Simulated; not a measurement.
# HgCl, HSE06: a self-consistent calculation at fixed positions

Program: an electronic-structure code (development build), plane waves with its own PAW datasets. The cell is a known structure type with other elements put in, at an estimated volume. It was generated, and needn't be a real material.

## Input

Lengths are in Å, energies in eV and positions fractional. Keys for the starting density, mixing and convergence are left out.

```yaml
crystal:
  lattice:
    - [3.770921, 0.0, 0.0]
    - [0.0, 3.770921, 0.0]
    - [0.0, 0.0, 3.770921]
  atoms:
    - { symbol: Hg, position: [0.0, 0.0, 0.0] }
    - { symbol: Cl, position: [0.5, 0.5, 0.5] }
kpoints:
  mp_grid: { grid: [3, 3, 3], shift: [0, 0, 0] }
magnetization:
  spin_polarized: false
scf:
  occupations: { method: gaussian, width: 0.1177 }
hamiltonian:
  pseudopotentials: { kind: paw }
  xc: hse06
basis:
  ecutwfc: 420
```

## Result

The hybrid ran on the mesh above. Its free energy and density were then corrected to a 5×5×5 mesh, by adding the change that a PBE run showed between the two meshes.

- Free energy: -14896.7592 eV per cell, -7448.3796 eV per atom (its zero depends on the PAW datasets)
- Valence electrons: 27
- k-points at the start of the run: 4
- Spin: not polarised

Electrons near each atom are the smooth valence density's integral over a sphere (radii in Å: Hg 1.40, Cl 1.28). The spheres may overlap, only waves up to 11 Å⁻¹ are summed, and the values aren't ionic charges.

| Atom | Electrons |
|---|---|
| Hg 1 | 18.30 |
| Cl 2 | 6.08 |

Long-wave Fourier components of the smooth valence density, as the integral over the cell of the density times exp(-iG·r), in electrons:

| h k l | d, Å | Re | Im |
|---|---|---|---|
| 0 0 1 | 3.771 | 10.0 | 0.00 |
| 0 1 0 | 3.771 | 10.0 | 0.00 |
| 1 0 0 | 3.771 | 10.0 | 0.00 |
| 0 1 1 | 2.666 | 14.1 | 0.00 |
| 0 1 -1 | 2.666 | 14.1 | 0.00 |
| 1 0 1 | 2.666 | 14.1 | 0.00 |
| 1 0 -1 | 2.666 | 14.1 | 0.00 |
| 1 1 0 | 2.666 | 14.1 | 0.00 |
| 1 -1 0 | 2.666 | 14.1 | 0.00 |
| 1 1 1 | 2.177 | 7.16 | 0.00 |
| 1 1 -1 | 2.177 | 7.16 | 0.00 |
| 1 -1 1 | 2.177 | 7.16 | 0.00 |
| 1 -1 -1 | 2.177 | 7.16 | 0.00 |
| 0 0 2 | 1.885 | 8.19 | 0.00 |

This state isn't known to be the ground state.
